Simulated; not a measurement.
# AgGd, a composed functional: a self-consistent calculation at fixed positions

Program: an electronic-structure code (development build), plane waves with its own PAW datasets. The cell is a known structure type with other elements put in, at an estimated volume. It was generated, and needn't be a real material.

## Input

Lengths are in Å, energies in eV and positions fractional. Keys for the starting density, mixing and convergence are left out.

```yaml
crystal:
  lattice:
    - [3.65161525, 0.0, 0.0]
    - [0.0, 3.65161525, 0.0]
    - [0.0, 0.0, 3.72193247]
  atoms:
    - { symbol: Ag, position: [0.0, 0.0, 0.0] }
    - { symbol: Gd, position: [0.5, 0.5, 0.5] }
kpoints:
  mp_grid: { grid: [5, 5, 5], shift: [0.0, 0.0, 0.0] }
magnetization:
  spin_polarized: false
scf:
  occupations: { method: fermi_dirac }
  lower_state_search: "off"
hamiltonian:
  pseudopotentials: { kind: paw }
  xc: { exchange: b88, correlation: pbe }
basis:
  ecutwfc: 420
```

## Result

- Free energy: -16964.1474 eV per cell, -8482.0737 eV per atom (its zero depends on the PAW datasets)
- Energy extrapolated to zero smearing: -16963.7113 eV per cell
- Valence electrons: 37
- k-points at the start of the run: 18
- Spin: not polarised

Electrons near each atom are the smooth valence density's integral over a sphere (radii in Å: Ag 1.40, Gd 1.40). The spheres may overlap, only waves up to 11 Å⁻¹ are summed, and the values aren't ionic charges.

| Atom | Electrons |
|---|---|
| Ag 1 | 18.11 |
| Gd 2 | 15.83 |

Long-wave Fourier components of the smooth valence density, as its integral over the cell times exp(-iG·r), in electrons:

| h k l | d, Å | Re | Im |
|---|---|---|---|
| 0 0 1 | 3.722 | 2.14 | 0.00 |
| 0 1 0 | 3.652 | 2.14 | 0.00 |
| 1 0 0 | 3.652 | 2.14 | 0.00 |
| 0 1 1 | 2.607 | 20.5 | 0.00 |
| 0 1 -1 | 2.607 | 20.5 | 0.00 |
| 1 0 1 | 2.607 | 20.5 | 0.00 |
| 1 0 -1 | 2.607 | 20.5 | 0.00 |
| 1 1 0 | 2.582 | 20.3 | 0.00 |
| 1 -1 0 | 2.582 | 20.3 | 0.00 |
| 1 1 1 | 2.122 | 1.61 | 0.00 |
| 1 1 -1 | 2.122 | 1.61 | 0.00 |
| 1 -1 1 | 2.122 | 1.61 | 0.00 |
| 1 -1 -1 | 2.122 | 1.61 | 0.00 |
| 0 0 2 | 1.861 | 13.4 | 0.00 |

This state isn't known to be the ground state.
